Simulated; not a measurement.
# DyBrBi2O4, a composed functional: a self-consistent calculation at fixed positions

Program: an electronic-structure code (development build), plane waves with its own PAW datasets. The cell is a slab in vacuum. It was generated, and needn't be a real material.

## Input

Lengths are in Å, energies in eV and positions fractional. Keys for the starting density, mixing and convergence are left out.

```yaml
crystal:
  lattice:
    - [9.220296, 0.0, 0.0]
    - [0.049302, 3.896392, 0.0]
    - [0.0, 0.0, 16.783563]
  atoms:
    - { symbol: Dy, position: [0.010221, 0.988987, 0.05986] }
    - { symbol: Br, position: [0.503504, 0.013953, 0.059701] }
    - { symbol: Bi, position: [0.741244, 0.505167, 0.168973] }
    - { symbol: Bi, position: [0.278093, 0.50249, 0.17192] }
    - { symbol: O, position: [0.861821, 0.506512, 0.057332] }
    - { symbol: O, position: [0.868073, 0.998073, 0.169053] }
    - { symbol: O, position: [0.155989, 0.514002, 0.060962] }
    - { symbol: O, position: [0.171533, 0.011344, 0.174726] }
kpoints:
  mp_grid: { grid: [2, 5, 1], shift: [0.5, 0.0, 0.0] }
magnetization:
  spin_polarized: false
scf:
  occupations: { method: fermi_dirac }
  lower_state_search: standard
hamiltonian:
  pseudopotentials: { kind: paw }
  xc: { exchange: r2scan, correlation: pbesol }
basis:
  ecutwfc: 500
```

## Result

- Free energy: -40557.6796 eV per cell, -5069.7099 eV per atom (its zero depends on the PAW datasets)
- Energy extrapolated to zero smearing: -40557.5538 eV per cell
- Valence electrons: 81
- k-points at the start of the run: 5
- Spin: not polarised

Electrons near each atom are the smooth valence density's integral over a sphere (radii in Å: Dy 1.40, Br 1.40, Bi 1.40, O 0.95). The spheres may overlap, only waves up to 11 Å⁻¹ are summed, and the values aren't ionic charges.

| Atom | Electrons |
|---|---|
| Dy 1 | 17.75 |
| Br 2 | 6.02 |
| Bi 3 | 12.60 |
| Bi 4 | 12.68 |
| O 5 | 5.65 |
| O 6 | 5.66 |
| O 7 | 5.66 |
| O 8 | 5.69 |

Long-wave Fourier components of the smooth valence density, as the integral over the cell of the density times exp(-iG·r), in electrons:

| h k l | d, Å | Re | Im |
|---|---|---|---|
| 0 0 1 | 16.784 | 55.4 | -50.1 |
| 1 0 0 | 9.220 | 22.8 | -2.13 |
| 0 0 2 | 8.392 | 5.81 | -57.4 |
| 1 0 1 | 8.081 | 17.8 | -11.6 |
| 1 0 -1 | 8.081 | 20.7 | 9.13 |
| 1 0 2 | 6.206 | 10.0 | -15.5 |
| 1 0 -2 | 6.206 | 12.5 | 15.9 |
| 0 0 3 | 5.595 | -20.4 | -27.7 |
| 1 0 3 | 4.783 | 3.72 | -15.3 |
| 1 0 -3 | 4.783 | 4.00 | 15.9 |
| 2 0 0 | 4.610 | -6.98 | 1.57 |
| 2 0 1 | 4.445 | 6.56 | 14.7 |
| 2 0 -1 | 4.445 | 2.31 | -14.6 |
| 0 0 4 | 4.196 | -10.2 | -1.84 |

This state isn't known to be the ground state. Spin polarisation was switched off, and a magnetic state may lie much lower.
